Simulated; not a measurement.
# CdF2, a composed functional: a self-consistent calculation at fixed positions

Program: an electronic-structure code (development build), plane waves with its own PAW datasets. The cell is strained, with displaced atoms. It was generated, and needn't be a real material.

## Input

Lengths are in Å, energies in eV and positions fractional. Keys for the starting density, mixing and convergence are left out.

```yaml
crystal:
  lattice:
    - [-0.046904, 2.745304, 2.705125]
    - [2.594039, -0.033537, 2.691758]
    - [2.632769, 2.770666, -0.072267]
  atoms:
    - { symbol: Cd, position: [0.017639, 0.990924, 0.996886] }
    - { symbol: F, position: [0.233312, 0.250015, 0.221156] }
    - { symbol: F, position: [0.782455, 0.742904, 0.736154] }
kpoints:
  mp_grid: { grid: [3, 4, 3], shift: [0, 0, 0] }
magnetization:
  spin_polarized: false
scf:
  occupations: { method: fermi_dirac }
hamiltonian:
  pseudopotentials: { kind: paw }
  xc: { exchange: pbesol, correlation: pbesol, exx: { coeff: 0.17 } }
basis:
  ecutwfc: 420
```

## Result

The hybrid ran on the mesh above. Its free energy and density were then corrected to a 6×6×6 mesh, by adding the change that a PBEsol run showed between the two meshes.

- Free energy: -9804.4742 eV per cell, -3268.1581 eV per atom (its zero depends on the PAW datasets)
- Valence electrons: 34
- k-points at the start of the run: 19
- Spin: not polarised

Electrons near each atom are the smooth valence density's integral over a sphere (radii in Å: Cd 1.40, F 0.96). The spheres may overlap, only waves up to 11 Å⁻¹ are summed, and the values aren't ionic charges.

| Atom | Electrons |
|---|---|
| Cd 1 | 18.53 |
| F 2 | 6.72 |
| F 3 | 6.71 |

Long-wave Fourier components of the smooth valence density, as its integral over the cell times exp(-iG·r), in electrons:

| h k l | d, Å | Re | Im |
|---|---|---|---|
| 0 0 1 | 3.186 | 14.5 | 0.35 |
| 1 0 0 | 3.148 | 15.5 | -1.62 |
| 0 1 0 | 3.124 | 13.5 | 0.78 |
| 1 1 1 | 3.074 | 11.7 | -0.68 |
| 1 0 1 | 2.774 | 2.39 | -2.04 |
| 1 1 0 | 2.733 | 2.23 | -0.40 |
| 0 1 1 | 2.636 | 2.17 | -0.65 |
| 0 1 -1 | 1.968 | 16.9 | -0.53 |
| 1 0 -1 | 1.928 | 16.3 | -2.55 |
| 2 1 1 | 1.926 | 16.1 | -0.88 |
| 1 -1 0 | 1.914 | 16.2 | -2.02 |
| 1 1 2 | 1.907 | 16.0 | 1.62 |
| 1 2 1 | 1.868 | 15.8 | 1.13 |
| 1 0 2 | 1.676 | 5.75 | -0.86 |

This state isn't known to be the ground state.
